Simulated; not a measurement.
# BrS2, HSE06: a self-consistent calculation at fixed positions

Program: an electronic-structure code (development build), plane waves with its own PAW datasets. The system is an isolated atom, molecule or cluster in a periodic box.

## Input

Lengths are in Å, energies in eV and positions fractional. Keys for the starting density, mixing and convergence are left out.

```yaml
crystal:
  lattice:
    - [13.040732, 0.0, 0.0]
    - [0.0, 13.987559, 0.0]
    - [0.0, 0.0, 14.227101]
  atoms:
    - { symbol: Br, position: [0.545087425, 0.575880746, 0.583021641] }
    - { symbol: S, position: [0.524024304, 0.430529745, 0.541930592] }
    - { symbol: S, position: [0.454912575, 0.424119254, 0.416978359] }
kpoints:
  mp_grid: { grid: [1, 1, 1], shift: [0, 0, 0] }
magnetization:
  spin_polarized: false
scf:
  occupations: { method: fermi_dirac }
hamiltonian:
  pseudopotentials: { kind: paw }
  xc: hse06
basis:
  ecutwfc: 420
```

## Result

- Free energy: -4588.8135 eV per cell, -1529.6045 eV per atom (its zero depends on the PAW datasets)
- Valence electrons: 19
- k-points at the start of the run: 1
- Spin: not polarised

Electrons near each atom are the smooth valence density's integral over a sphere (radii in Å: Br 1.40, S 1.32). The spheres may overlap, only waves up to 11 Å⁻¹ are summed, and the values aren't ionic charges.

| Atom | Electrons |
|---|---|
| Br 1 | 6.15 |
| S 2 | 5.46 |
| S 3 | 5.26 |

Long-wave Fourier components of the smooth valence density, as its integral over the cell times exp(-iG·r), in electrons:

| h k l | d, Å | Re | Im |
|---|---|---|---|
| 0 0 1 | 14.227 | -16.4 | 1.90 |
| 0 1 0 | 13.988 | -16.3 | -2.01 |
| 1 0 0 | 13.041 | -17.5 | 1.08 |
| 0 1 1 | 9.974 | 11.9 | 0.25 |
| 0 1 -1 | 9.974 | 16.2 | 3.58 |
| 1 0 1 | 9.613 | 13.3 | -2.73 |
| 1 0 -1 | 9.613 | 17.0 | 0.80 |
| 1 1 0 | 9.538 | 13.9 | 0.96 |
| 1 -1 0 | 9.538 | 16.2 | -2.86 |
| 1 1 1 | 7.923 | -8.52 | 0.61 |
| 1 1 -1 | 7.923 | -15.6 | -2.55 |
| 1 -1 1 | 7.923 | -14.3 | 4.19 |
| 1 -1 -1 | 7.923 | -13.6 | 1.15 |
| 0 0 2 | 7.114 | 10.0 | -3.12 |

This state isn't known to be the ground state.
